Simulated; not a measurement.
# PbGeS4Li2, r2SCAN: a self-consistent calculation at fixed positions

Program: an electronic-structure code (development build), plane waves with its own PAW datasets. The cell matches entry 4002652 of the Crystallography Open Database, at 1.032 times its volume per atom.

## Input

Lengths are in Å, energies in eV and positions fractional. Keys for the starting density, mixing and convergence are left out.

```yaml
crystal:
  lattice:
    - [-3.29514, 3.29514, 3.920531]
    - [3.29514, -3.29514, 3.920531]
    - [3.29514, 3.29514, -3.920531]
  atoms:
    - { symbol: Pb, position: [0.0, 0.0, 0.0] }
    - { symbol: Ge, position: [0.5, 0.5, 0.0] }
    - { symbol: S, position: [0.4654, 0.4654, 0.606] }
    - { symbol: S, position: [0.5346, 0.1406, 0.0] }
    - { symbol: S, position: [0.8594, 0.8594, 0.394] }
    - { symbol: S, position: [0.1406, 0.5346, 0.0] }
    - { symbol: Li, position: [0.75, 0.25, 0.5] }
    - { symbol: Li, position: [0.25, 0.75, 0.5] }
kpoints:
  mp_grid: { grid: [4, 4, 4], shift: [0.0, 0.0, 0.0] }
magnetization:
  spin_polarized: false
scf:
  occupations: { method: fermi_dirac }
  lower_state_search: "off"
hamiltonian:
  pseudopotentials: { kind: paw }
  xc: r2scan
basis:
  ecutwfc: 500
```

## Result

- Free energy: -20264.8985 eV per cell, -2533.1123 eV per atom (its zero depends on the PAW datasets)
- Energy extrapolated to zero smearing: -20264.8985 eV per cell
- Valence electrons: 58
- k-points at the start of the run: 13
- Spin: not polarised

Electrons near each atom are the smooth valence density's integral over a sphere (radii in Å: Pb 1.40, Ge 1.40, S 1.32, Li 1.40). The spheres may overlap, only waves up to 11 Å⁻¹ are summed, and the values aren't ionic charges.

| Atom | Electrons |
|---|---|
| Pb 1 | 11.74 |
| Ge 2 | 13.34 |
| S 3 | 5.37 |
| S 4 | 5.37 |
| S 5 | 5.37 |
| S 6 | 5.37 |
| Li 7 | 2.79 |
| Li 8 | 2.79 |

Long-wave Fourier components of the smooth valence density, as its integral over the cell times exp(-iG·r), in electrons:

| h k l | d, Å | Re | Im |
|---|---|---|---|
| 1 0 -1 | 5.045 | -4.24 | 0.00 |
| 0 1 0 | 5.045 | -4.24 | 0.00 |
| 0 1 -1 | 5.045 | -4.24 | 0.00 |
| 1 0 0 | 5.045 | -4.24 | 0.00 |
| 0 0 1 | 4.660 | 19.1 | 0.00 |
| 1 -1 0 | 4.660 | 19.1 | 0.00 |
| 1 1 -1 | 3.921 | 9.03 | 0.00 |
| 1 -1 -1 | 3.295 | 12.3 | 0.00 |
| 1 -1 1 | 3.295 | 12.3 | 0.00 |
| 0 2 -1 | 3.000 | 20.2 | -8.51 |
| 1 1 0 | 3.000 | 20.2 | 8.51 |
| 1 1 -2 | 3.000 | 20.2 | 8.51 |
| 2 0 -1 | 3.000 | 20.2 | -8.51 |
| 2 -1 -1 | 2.759 | -1.06 | 4.63 |

This state isn't known to be the ground state.
